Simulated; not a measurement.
# LaB2, PBE: a self-consistent calculation at fixed positions

Program: an electronic-structure code (development build), plane waves with its own PAW datasets. The system is an isolated atom, molecule or cluster in a periodic box.

## Input

Lengths are in Å, energies in eV and positions fractional. Keys for the starting density, mixing and convergence are left out.

```yaml
crystal:
  lattice:
    - [9.859458, 0.0, 0.0]
    - [0.0, 12.723615, 0.0]
    - [0.0, 0.0, 11.871233]
  atoms:
    - { symbol: La, position: [0.4973965, 0.500078616, 0.503521746] }
    - { symbol: B, position: [0.566138709, 0.663803317, 0.360336367] }
    - { symbol: B, position: [0.433861291, 0.336196683, 0.639663633] }
kpoints:
  mp_grid: { grid: [1, 1, 1], shift: [0.0, 0.0, 0.0] }
magnetization:
  spin_polarized: false
scf:
  occupations: { method: cold, width: 0.0724 }
  lower_state_search: "off"
hamiltonian:
  pseudopotentials: { kind: paw }
  xc: pbe
total_charge: -1
basis:
  ecutwfc: 420
```

## Result

- Free energy: -6551.8574 eV per cell, -2183.9525 eV per atom (its zero depends on the PAW datasets)
- Energy extrapolated to zero smearing: -6551.8616 eV per cell
- Valence electrons: 18
- k-points at the start of the run: 1
- Spin: not polarised

Electrons near each atom are the smooth valence density's integral over a sphere (radii in Å: La 1.40, B 1.15). The spheres may overlap, only waves up to 11 Å⁻¹ are summed, and the values aren't ionic charges.

| Atom | Electrons |
|---|---|
| La 1 | 8.26 |
| B 2 | 2.06 |
| B 3 | 2.08 |

Long-wave Fourier components of the smooth valence density, as its integral over the cell times exp(-iG·r), in electrons:

| h k l | d, Å | Re | Im |
|---|---|---|---|
| 0 1 0 | 12.724 | -13.3 | 0.00 |
| 0 0 1 | 11.871 | -14.1 | 0.23 |
| 1 0 0 | 9.860 | -15.5 | -0.16 |
| 0 1 1 | 8.680 | 15.5 | -0.21 |
| 0 1 -1 | 8.680 | 6.83 | 0.21 |
| 1 1 0 | 7.793 | 9.57 | 0.15 |
| 1 -1 0 | 7.793 | 14.0 | 0.15 |
| 1 0 1 | 7.585 | 14.4 | -0.05 |
| 1 0 -1 | 7.585 | 10.4 | 0.35 |
| 1 1 1 | 6.515 | -13.2 | 0.05 |
| 1 1 -1 | 6.515 | -4.18 | -0.32 |
| 1 -1 1 | 6.515 | -8.80 | 0.05 |
| 1 -1 -1 | 6.515 | -13.9 | -0.34 |
| 0 2 0 | 6.362 | 5.54 | 0.01 |

This state isn't known to be the ground state.
